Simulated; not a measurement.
# Ba4As4Zn2P, a composed functional: a self-consistent calculation at fixed positions

Program: an electronic-structure code (development build), plane waves with its own PAW datasets. The cell is a crystal's, with a point defect. It was generated, and needn't be a real material.

## Input

Lengths are in Å, energies in eV and positions fractional. Keys for the starting density, mixing and convergence are left out.

```yaml
crystal:
  lattice:
    - [-0.006438, 0.020373, 6.802133]
    - [6.95496, -3.527242, 3.383761]
    - [7.002057, 3.606449, -3.396949]
  atoms:
    - { symbol: Ba, position: [0.303679, 0.051406, 0.660311] }
    - { symbol: Ba, position: [0.697118, 0.948462, 0.333891] }
    - { symbol: Ba, position: [0.200969, 0.663585, 0.062561] }
    - { symbol: Ba, position: [0.795612, 0.33958, 0.9413] }
    - { symbol: As, position: [0.307403, 0.806796, 0.407961] }
    - { symbol: As, position: [0.708996, 0.192869, 0.59032] }
    - { symbol: As, position: [0.20275, 0.402821, 0.811602] }
    - { symbol: As, position: [0.79027, 0.602808, 0.195014] }
    - { symbol: Zn, position: [0.239288, 0.500124, 0.506949] }
    - { symbol: Zn, position: [0.766237, 0.486754, 0.505467] }
    - { symbol: P, position: [0.301239, 0.285144, 0.269522] }
kpoints:
  mp_grid: { grid: [4, 3, 3], shift: [0.0, 0.5, 0.0] }
magnetization:
  spin_polarized: false
scf:
  occupations: { method: fermi_dirac, width: 0.1349 }
  lower_state_search: "off"
hamiltonian:
  pseudopotentials: { kind: paw }
  xc: { exchange: r2scan, correlation: pbe }
total_charge: -1
basis:
  ecutwfc: 500
```

## Result

- Free energy: -50722.3456 eV per cell, -4611.1223 eV per atom (its zero depends on the PAW datasets)
- Energy extrapolated to zero smearing: -50722.2551 eV per cell
- Valence electrons: 130
- k-points at the start of the run: 19
- Spin: not polarised

Electrons near each atom are the smooth valence density's integral over a sphere (radii in Å: Ba 1.40, As 1.40, Zn 1.40, P 1.39). The spheres may overlap, only waves up to 11 Å⁻¹ are summed, and the values aren't ionic charges.

| Atom | Electrons |
|---|---|
| Ba 1 | 7.37 |
| Ba 2 | 7.45 |
| Ba 3 | 7.44 |
| Ba 4 | 7.35 |
| As 5 | 14.05 |
| As 6 | 14.07 |
| As 7 | 14.07 |
| As 8 | 14.09 |
| Zn 9 | 11.15 |
| Zn 10 | 11.21 |
| P 11 | 4.64 |

Long-wave Fourier components of the smooth valence density, as its integral over the cell times exp(-iG·r), in electrons:

| h k l | d, Å | Re | Im |
|---|---|---|---|
| 0 1 1 | 6.978 | 25.1 | 1.11 |
| 0 0 1 | 6.396 | -29.4 | -4.11 |
| 0 1 0 | 6.337 | -28.9 | -4.29 |
| 1 0 -1 | 6.119 | 1.05 | -2.63 |
| 1 1 0 | 6.110 | -3.85 | 0.95 |
| 1 0 0 | 4.944 | -0.76 | -3.08 |
| 1 1 -1 | 4.915 | -1.51 | -2.33 |
| 1 1 1 | 4.047 | -22.2 | 4.03 |
| 1 0 -2 | 4.036 | -22.3 | 3.13 |
| 1 -1 -1 | 4.022 | 27.8 | 3.00 |
| 1 2 0 | 4.001 | 27.4 | 1.07 |
| 0 1 2 | 3.920 | -16.0 | 1.68 |
| 0 2 1 | 3.880 | -18.7 | 3.08 |
| 1 -1 -2 | 3.843 | -7.33 | 0.34 |

This state isn't known to be the ground state.
